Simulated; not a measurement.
# La3Au3Sb3, PBE: a self-consistent calculation at fixed positions

Program: an electronic-structure code (development build), plane waves with its own PAW datasets. The cell is a known structure type with other elements put in, then strained and with its atoms displaced. It was generated, and needn't be a real material.

## Input

Lengths are in Å, energies in eV and positions fractional. Keys for the starting density, mixing and convergence are left out.

```yaml
crystal:
  lattice:
    - [7.792162, -0.239498, 0.13908]
    - [-4.103493, 6.954698, -0.051244]
    - [0.071139, 0.010806, 4.207416]
  atoms:
    - { symbol: La, position: [0.544718, 0.99188, 0.497143] }
    - { symbol: La, position: [0.459983, 0.441877, 0.486819] }
    - { symbol: La, position: [0.987772, 0.559906, 0.534758] }
    - { symbol: Au, position: [0.994402, 0.987052, 0.535797] }
    - { symbol: Sb, position: [0.257522, 0.044605, 0.010196] }
    - { symbol: Sb, position: [0.754244, 0.718148, 0.976668] }
    - { symbol: Sb, position: [9.2e-05, 0.228469, 0.901633] }
    - { symbol: Au, position: [0.341971, 0.686162, 0.928955] }
    - { symbol: Au, position: [0.675587, 0.326135, 0.017212] }
kpoints:
  mp_grid: { grid: [3, 3, 4], shift: [0.0, 0.5, 0.5] }
magnetization:
  spin_polarized: false
scf:
  occupations: { method: fermi_dirac }
  lower_state_search: "off"
hamiltonian:
  pseudopotentials: { kind: paw }
  xc: pbe
basis:
  ecutwfc: 420
```

## Result

- Free energy: -77656.0636 eV per cell, -8628.4515 eV per atom (its zero depends on the PAW datasets)
- Energy extrapolated to zero smearing: -77655.9660 eV per cell
- Valence electrons: 135
- k-points at the start of the run: 18
- Spin: not polarised

Electrons near each atom are the smooth valence density's integral over a sphere (radii in Å: La 1.40, Au 1.40, Sb 1.40). The spheres may overlap, only waves up to 11 Å⁻¹ are summed, and the values aren't ionic charges.

| Atom | Electrons |
|---|---|
| La 1 | 8.28 |
| La 2 | 8.31 |
| La 3 | 8.29 |
| Au 4 | 18.06 |
| Sb 5 | 13.22 |
| Sb 6 | 13.28 |
| Sb 7 | 13.26 |
| Au 8 | 17.96 |
| Au 9 | 18.05 |

Long-wave Fourier components of the smooth valence density, as its integral over the cell times exp(-iG·r), in electrons:

| h k l | d, Å | Re | Im |
|---|---|---|---|
| 1 -1 0 | 6.943 | 7.85 | -5.21 |
| 0 1 0 | 6.825 | 6.78 | -1.34 |
| 1 0 0 | 6.587 | 4.86 | 2.46 |
| 0 0 1 | 4.205 | 26.2 | 16.2 |
| 1 -2 0 | 4.037 | 26.1 | -8.28 |
| 2 -1 0 | 3.889 | 29.9 | 9.88 |
| 1 1 0 | 3.827 | 23.0 | -17.2 |
| 1 -1 1 | 3.642 | -21.8 | -1.72 |
| 1 0 1 | 3.599 | -8.89 | 8.74 |
| 0 1 1 | 3.591 | -14.0 | -2.70 |
| 0 1 -1 | 3.569 | -7.34 | -3.59 |
| 1 -1 -1 | 3.554 | 1.43 | -4.21 |
| 1 0 -1 | 3.493 | -16.3 | -7.23 |
| 2 -2 0 | 3.471 | 6.31 | -7.34 |

This state isn't known to be the ground state.
